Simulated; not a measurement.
# Cu3O2Cl4, a composed functional +U: a self-consistent calculation at fixed positions

Program: an electronic-structure code (development build), plane waves with its own PAW datasets. The cell is a crystal's, with a point defect. It was generated, and needn't be a real material.

## Input

Lengths are in Å, energies in eV and positions fractional. Keys for the starting density, mixing and convergence are left out.

```yaml
crystal:
  lattice:
    - [0.011694, 4.801411, 3.770966]
    - [0.00018, -4.742302, 3.694897]
    - [4.858522, -0.02374, -3.725214]
  atoms:
    - { symbol: Cu, position: [0.491116, 0.989217, 0.499938] }
    - { symbol: Cu, position: [0.490358, 0.961344, 0.983192] }
    - { symbol: Cu, position: [0.497657, 0.502286, 0.518194] }
    - { symbol: O, position: [0.385504, 0.131303, 0.255805] }
    - { symbol: O, position: [0.619548, 0.872858, 0.734917] }
    - { symbol: Cl, position: [0.059262, 0.813107, 0.637313] }
    - { symbol: Cl, position: [0.651239, 0.430968, 0.854734] }
    - { symbol: Cl, position: [0.929194, 0.191156, 0.351179] }
    - { symbol: Cl, position: [0.333261, 0.578903, 0.148395] }
kpoints:
  mp_grid: { grid: [4, 4, 4], shift: [0.0, 0.0, 0.5] }
magnetization:
  spin_polarized: false
scf:
  occupations: { method: fermi_dirac }
  lower_state_search: "off"
hamiltonian:
  pseudopotentials: { kind: paw }
  xc: { exchange: { pbe: 0.89, slater: 0.11 }, correlation: lda }
  hubbard:
    projectors: all-electron-ortho-atomic
    sites: [{ species: Cu, l: d, u_eff: 4.54 }]
total_charge: 1
basis:
  ecutwfc: 420
```

## Result

- Free energy: -25449.8969 eV per cell, -2827.7663 eV per atom (its zero depends on the PAW datasets)
- Energy extrapolated to zero smearing: -25449.7891 eV per cell
- Valence electrons: 96
- k-points at the start of the run: 32
- Spin: not polarised

Electrons near each atom are the smooth valence density's integral over a sphere (radii in Å: Cu 1.40, O 0.95, Cl 1.28). The spheres may overlap, only waves up to 11 Å⁻¹ are summed, and the values aren't ionic charges.

| Atom | Electrons |
|---|---|
| Cu 1 | 18.86 |
| Cu 2 | 18.55 |
| Cu 3 | 18.83 |
| O 4 | 5.46 |
| O 5 | 5.55 |
| Cl 6 | 5.99 |
| Cl 7 | 6.12 |
| Cl 8 | 5.98 |
| Cl 9 | 6.09 |

Eigenvalues of the Hubbard occupation matrices (for one spin):

- Cu 1 3d: 0.72 0.99 0.99 0.99 1.00
- Cu 2 3d: 0.76 0.99 0.99 0.99 0.99
- Cu 3 3d: 0.73 0.99 0.99 0.99 1.00

Long-wave Fourier components of the smooth valence density, as its integral over the cell times exp(-iG·r), in electrons:

| h k l | d, Å | Re | Im |
|---|---|---|---|
| 1 0 0 | 5.070 | -54.4 | -2.00 |
| 1 0 -1 | 5.052 | 18.7 | 3.73 |
| 0 1 0 | 5.006 | 18.2 | 5.58 |
| 0 1 -1 | 5.002 | 19.6 | 2.49 |
| 0 0 1 | 4.864 | -17.6 | 3.34 |
| 1 -1 0 | 4.771 | -15.8 | 3.75 |
| 1 1 -1 | 3.733 | -13.5 | -2.91 |
| 1 -1 1 | 3.410 | -11.0 | 3.10 |
| 1 -1 -1 | 3.402 | -17.0 | 1.03 |
| 1 1 0 | 2.966 | -11.5 | -5.64 |
| 2 0 -1 | 2.963 | -35.9 | -3.84 |
| 1 1 -2 | 2.957 | -16.4 | -0.46 |
| 0 2 -1 | 2.917 | 6.71 | 0.88 |
| 1 0 1 | 2.850 | 0.99 | -3.42 |

This state isn't known to be the ground state.
